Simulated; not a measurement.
# Sb2Ru2, a composed functional: a self-consistent calculation at fixed positions

Program: an electronic-structure code (development build), plane waves with its own PAW datasets. The cell is a known structure type with other elements put in, at an estimated volume. It was generated, and needn't be a real material.

## Input

Lengths are in Å, energies in eV and positions fractional. Keys for the starting density, mixing and convergence are left out.

```yaml
crystal:
  lattice:
    - [4.25616, 0.0, 0.0]
    - [0.0, 4.25616, 0.0]
    - [0.0, 0.0, 3.693302]
  atoms:
    - { symbol: Sb, position: [0.0, 0.0, 0.0] }
    - { symbol: Ru, position: [0.0, 0.5, 0.5] }
    - { symbol: Ru, position: [0.5, 0.0, 0.5] }
    - { symbol: Sb, position: [0.5, 0.5, 0.0] }
kpoints:
  mp_grid: { grid: [4, 4, 5], shift: [0.0, 0.0, 0.0] }
magnetization:
  spin_polarized: false
scf:
  occupations: { method: fermi_dirac }
  lower_state_search: "off"
hamiltonian:
  pseudopotentials: { kind: paw }
  xc: { exchange: { pbe: 0.24, rpw86: 0.76 }, correlation: pbesol }
basis:
  ecutwfc: 420
```

## Result

- Free energy: -24901.8849 eV per cell, -6225.4712 eV per atom (its zero depends on the PAW datasets)
- Energy extrapolated to zero smearing: -24901.8444 eV per cell
- Valence electrons: 62
- k-points at the start of the run: 18
- Spin: not polarised

Electrons near each atom are the smooth valence density's integral over a sphere (radii in Å: Sb 1.40, Ru 1.40). The spheres may overlap, only waves up to 11 Å⁻¹ are summed, and the values aren't ionic charges.

| Atom | Electrons |
|---|---|
| Sb 1 | 13.36 |
| Ru 2 | 15.26 |
| Ru 3 | 15.26 |
| Sb 4 | 13.36 |

Long-wave Fourier components of the smooth valence density, as its integral over the cell times exp(-iG·r), in electrons:

| h k l | d, Å | Re | Im |
|---|---|---|---|
| 0 0 1 | 3.693 | -2.23 | 0.00 |
| 1 1 0 | 3.010 | -1.73 | 0.00 |
| 1 -1 0 | 3.010 | -1.73 | 0.00 |
| 1 1 1 | 2.333 | 28.6 | 0.00 |
| 1 1 -1 | 2.333 | 28.6 | 0.00 |
| 1 -1 1 | 2.333 | 28.6 | 0.00 |
| 1 -1 -1 | 2.333 | 28.6 | 0.00 |
| 0 2 0 | 2.128 | 25.5 | 0.00 |
| 2 0 0 | 2.128 | 25.5 | 0.00 |
| 0 0 2 | 1.847 | 20.4 | 0.00 |
| 0 2 1 | 1.844 | 0.58 | 0.00 |
| 0 2 -1 | 1.844 | 0.58 | 0.00 |
| 2 0 1 | 1.844 | 0.58 | 0.00 |
| 2 0 -1 | 1.844 | 0.58 | 0.00 |

This state isn't known to be the ground state.
